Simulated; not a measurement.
# MgSnNi2, r2SCAN with spin-orbit coupling: a self-consistent calculation at fixed positions

Program: an electronic-structure code (development build), plane waves with its own PAW datasets. The cell matches entry 1522736 of the Crystallography Open Database, at 1.026 times its volume per atom.

## Input

Lengths are in Å, energies in eV and positions fractional. Keys for the starting density, mixing and convergence are left out.

```yaml
crystal:
  lattice:
    - [0.0, 3.075027, 3.075027]
    - [3.075027, 0.0, 3.075027]
    - [3.075027, 3.075027, 0.0]
  atoms:
    - { symbol: Mg, position: [0.5, 0.5, 0.5] }
    - { symbol: Sn, position: [0.0, 0.0, 0.0] }
    - { symbol: Ni, position: [0.25, 0.25, 0.25] }
    - { symbol: Ni, position: [0.75, 0.75, 0.75] }
kpoints:
  mp_grid: { grid: [5, 5, 5], shift: [0.0, 0.0, 0.0] }
magnetization:
  noncollinear: true
  spin_orbit: true
scf:
  occupations: { method: cold, width: 0.0248 }
hamiltonian:
  pseudopotentials: { kind: paw_fr }
  xc: r2scan
basis:
  ecutwfc: 500
```

## Result

- Free energy: -19643.1812 eV per cell, -4910.7953 eV per atom (its zero depends on the PAW datasets)
- Energy extrapolated to zero smearing: -19643.1806 eV per cell
- Valence electrons: 60
- k-points at the start of the run: 10
- Spin: spinor wavefunctions, with every site's spin moment under 0.01 μB

Electrons near each atom are the smooth valence density's integral over a sphere (radii in Å: Mg 1.40, Sn 1.40, Ni 1.38). The spheres may overlap, only waves up to 11 Å⁻¹ are summed, and the values aren't ionic charges.

| Atom | Electrons |
|---|---|
| Mg 1 | 9.29 |
| Sn 2 | 12.52 |
| Ni 3 | 17.64 |
| Ni 4 | 17.64 |

Long-wave Fourier components of the smooth valence density, as its integral over the cell times exp(-iG·r), in electrons:

| h k l | d, Å | Re | Im |
|---|---|---|---|
| 0 0 1 | 3.551 | 1.66 | 0.00 |
| 0 1 0 | 3.551 | 1.66 | 0.00 |
| 1 0 0 | 3.551 | 1.66 | 0.00 |
| 1 1 1 | 3.551 | 1.66 | 0.00 |
| 0 1 1 | 3.075 | -12.2 | 0.00 |
| 1 0 1 | 3.075 | -12.2 | 0.00 |
| 1 1 0 | 3.075 | -12.2 | 0.00 |
| 1 -1 0 | 2.174 | 34.2 | 0.00 |
| 0 1 -1 | 2.174 | 34.2 | 0.00 |
| 1 0 -1 | 2.174 | 34.2 | 0.00 |
| 1 1 2 | 2.174 | 34.2 | 0.00 |
| 1 2 1 | 2.174 | 34.2 | 0.00 |
| 2 1 1 | 2.174 | 34.2 | 0.00 |
| 1 -1 1 | 1.854 | -0.79 | 0.00 |

This state isn't known to be the ground state.
